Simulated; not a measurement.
# As2Mg2Sr2, a composed functional: a self-consistent calculation at fixed positions

Program: an electronic-structure code (development build), plane waves with its own PAW datasets. The cell is a known structure type with other elements put in, then strained and with its atoms displaced. It was generated, and needn't be a real material.

## Input

Lengths are in Å, energies in eV and positions fractional. Keys for the starting density, mixing and convergence are left out.

```yaml
crystal:
  lattice:
    - [4.678978, -0.009548, -0.001267]
    - [-0.009548, 4.675527, 0.036719]
    - [-0.002045, 0.059272, 7.540102]
  atoms:
    - { symbol: As, position: [0.24163, 0.250727, 0.220628] }
    - { symbol: As, position: [0.747295, 0.739585, 0.799658] }
    - { symbol: Mg, position: [0.768111, 0.226313, 0.999648] }
    - { symbol: Mg, position: [0.271373, 0.724366, 0.005998] }
    - { symbol: Sr, position: [0.244544, 0.262057, 0.61728] }
    - { symbol: Sr, position: [0.738889, 0.758924, 0.364739] }
kpoints:
  mp_grid: { grid: [4, 4, 3], shift: [0.5, 0.5, 0.5] }
magnetization:
  spin_polarized: false
scf:
  occupations: { method: fermi_dirac }
  lower_state_search: "off"
hamiltonian:
  pseudopotentials: { kind: paw }
  xc: { exchange: r2scan, correlation: pbe }
basis:
  ecutwfc: 500
```

## Result

- Free energy: -20694.7062 eV per cell, -3449.1177 eV per atom (its zero depends on the PAW datasets)
- Energy extrapolated to zero smearing: -20694.6282 eV per cell
- Valence electrons: 70
- k-points at the start of the run: 24
- Spin: not polarised

Electrons near each atom are the smooth valence density's integral over a sphere (radii in Å: As 1.40, Mg 1.40, Sr 1.40). The spheres may overlap, only waves up to 11 Å⁻¹ are summed, and the values aren't ionic charges.

| Atom | Electrons |
|---|---|
| As 1 | 14.10 |
| As 2 | 14.07 |
| Mg 3 | 8.84 |
| Mg 4 | 8.85 |
| Sr 5 | 8.04 |
| Sr 6 | 8.02 |

Long-wave Fourier components of the smooth valence density, as its integral over the cell times exp(-iG·r), in electrons:

| h k l | d, Å | Re | Im |
|---|---|---|---|
| 0 0 1 | 7.539 | 13.3 | -1.46 |
| 1 0 0 | 4.679 | 0.04 | 0.03 |
| 0 1 0 | 4.675 | -1.13 | -0.04 |
| 0 1 1 | 4.002 | -14.3 | 0.73 |
| 1 0 -1 | 3.977 | 14.7 | 2.31 |
| 1 0 1 | 3.975 | -14.7 | 1.69 |
| 0 1 -1 | 3.946 | 13.8 | 3.13 |
| 0 0 2 | 3.770 | -4.78 | 2.00 |
| 1 -1 0 | 3.314 | 17.4 | 5.37 |
| 1 1 0 | 3.300 | -16.9 | -0.81 |
| 1 -1 -1 | 3.047 | -16.3 | 3.59 |
| 1 1 1 | 3.035 | 15.8 | 0.47 |
| 1 -1 1 | 3.021 | -13.7 | 2.70 |
| 1 1 -1 | 3.012 | 15.4 | -0.47 |

This state isn't known to be the ground state.
